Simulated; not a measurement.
# Mg5Cl10Sc10Se10, PBEsol: a self-consistent calculation at fixed positions

Program: an electronic-structure code (development build), plane waves with its own PAW datasets. The cell is a stack of two films. It was generated, and needn't be a real material.

## Input

Lengths are in Å, energies in eV and positions fractional. Keys for the starting density, mixing and convergence are left out.

```yaml
crystal:
  lattice:
    - [3.880799, 0.023, -0.025153]
    - [-0.038635, -6.266411, -0.167265]
    - [-0.215721, 0.854006, 33.15534]
  atoms:
    - { symbol: Mg, position: [0.602485, 0.08271, 0.065193] }
    - { symbol: Mg, position: [0.100128, 0.913465, 0.151148] }
    - { symbol: Mg, position: [0.593029, 0.75392, 0.238255] }
    - { symbol: Mg, position: [0.092107, 0.582938, 0.324198] }
    - { symbol: Mg, position: [0.574504, 0.416432, 0.408201] }
    - { symbol: Cl, position: [0.101633, 0.914545, 0.021978] }
    - { symbol: Cl, position: [0.599554, 0.740492, 0.107432] }
    - { symbol: Cl, position: [0.09987, 0.583142, 0.192448] }
    - { symbol: Cl, position: [0.607562, 0.410051, 0.280542] }
    - { symbol: Cl, position: [0.0981, 0.248367, 0.366289] }
    - { symbol: Cl, position: [0.606755, 0.424953, 0.020316] }
    - { symbol: Cl, position: [0.080774, 0.244618, 0.107923] }
    - { symbol: Cl, position: [0.608431, 0.079954, 0.191951] }
    - { symbol: Cl, position: [0.110174, 0.90393, 0.277895] }
    - { symbol: Cl, position: [0.592776, 0.749877, 0.36539] }
    - { symbol: Sc, position: [0.73089, 0.186932, 0.492205] }
    - { symbol: Sc, position: [0.253532, 0.186183, 0.604445] }
    - { symbol: Sc, position: [0.726043, 0.186797, 0.714866] }
    - { symbol: Sc, position: [0.232042, 0.177638, 0.827628] }
    - { symbol: Sc, position: [0.732849, 0.179491, 0.936482] }
    - { symbol: Sc, position: [0.745517, 0.690577, 0.493601] }
    - { symbol: Sc, position: [0.228842, 0.696261, 0.603298] }
    - { symbol: Sc, position: [0.742829, 0.682299, 0.715353] }
    - { symbol: Sc, position: [0.243632, 0.684293, 0.826847] }
    - { symbol: Sc, position: [0.747675, 0.686702, 0.937643] }
    - { symbol: Se, position: [0.23547, 0.447425, 0.455483] }
    - { symbol: Se, position: [0.73502, 0.435251, 0.566138] }
    - { symbol: Se, position: [0.231816, 0.437753, 0.677074] }
    - { symbol: Se, position: [0.743144, 0.440217, 0.79102] }
    - { symbol: Se, position: [0.240497, 0.444796, 0.900647] }
    - { symbol: Se, position: [0.254671, 0.939318, 0.531929] }
    - { symbol: Se, position: [0.748387, 0.936374, 0.641715] }
    - { symbol: Se, position: [0.252921, 0.941652, 0.753848] }
    - { symbol: Se, position: [0.737213, 0.930364, 0.864052] }
    - { symbol: Se, position: [0.238811, 0.945564, 0.973388] }
kpoints:
  mp_grid: { grid: [5, 3, 1], shift: [0.5, 0.5, 0.0] }
magnetization:
  spin_polarized: false
scf:
  occupations: { method: fermi_dirac }
  lower_state_search: "off"
hamiltonian:
  pseudopotentials: { kind: paw }
  xc: pbesol
basis:
  ecutwfc: 420
```

## Result

- Free energy: -95570.1042 eV per cell, -2730.5744 eV per atom (its zero depends on the PAW datasets)
- Energy extrapolated to zero smearing: -95569.8089 eV per cell
- Valence electrons: 390
- k-points at the start of the run: 8
- Spin: not polarised

Electrons near each atom are the smooth valence density's integral over a sphere (radii in Å: Mg 1.40, Cl 1.28, Sc 1.40, Se 1.40). The spheres may overlap, only waves up to 11 Å⁻¹ are summed, and the values aren't ionic charges.

| Atom | Electrons |
|---|---|
| Mg 1 | 8.84 |
| Mg 2 | 8.88 |
| Mg 3 | 8.86 |
| Mg 4 | 8.86 |
| Mg 5 | 9.40 |
| Cl 6 | 7.09 |
| Cl 7 | 6.20 |
| Cl 8 | 6.21 |
| Cl 9 | 6.21 |
| Cl 10 | 6.23 |
| Cl 11 | 6.14 |
| Cl 12 | 6.21 |
| Cl 13 | 6.22 |
| Cl 14 | 6.24 |
| Cl 15 | 6.22 |
| Sc 16 | 9.49 |
| Sc 17 | 9.53 |
| Sc 18 | 9.51 |
| Sc 19 | 9.51 |
| Sc 20 | 9.54 |
| Sc 21 | 9.57 |
| Sc 22 | 9.55 |
| Sc 23 | 9.53 |
| Sc 24 | 9.59 |
| Sc 25 | 9.59 |
| Se 26 | 15.36 |
| Se 27 | 15.11 |
| Se 28 | 15.13 |
| Se 29 | 15.12 |
| Se 30 | 15.12 |
| Se 31 | 15.13 |
| Se 32 | 15.13 |
| Se 33 | 15.11 |
| Se 34 | 15.14 |
| Se 35 | 16.20 |

Long-wave Fourier components of the smooth valence density, as its integral over the cell times exp(-iG·r), in electrons:

| h k l | d, Å | Re | Im |
|---|---|---|---|
| 0 0 1 | 33.118 | -12.0 | 64.7 |
| 0 0 2 | 16.559 | 7.95 | 3.39 |
| 0 0 3 | 11.040 | -12.7 | 19.5 |
| 0 0 4 | 8.280 | 3.64 | 5.00 |
| 0 0 5 | 6.624 | -10.2 | 6.90 |
| 0 1 0 | 6.260 | 0.37 | 11.0 |
| 0 1 -1 | 6.211 | 28.1 | 1.81 |
| 0 1 1 | 6.093 | 48.4 | 14.7 |
| 0 1 -2 | 5.960 | 2.22 | 15.7 |
| 0 1 2 | 5.756 | 10.3 | -47.8 |
| 0 1 -3 | 5.572 | 21.1 | -8.99 |
| 0 0 6 | 5.520 | 4.22 | 8.76 |
| 0 1 3 | 5.327 | -20.8 | 8.36 |
| 0 1 -4 | 5.124 | 9.00 | 19.7 |

This state isn't known to be the ground state.
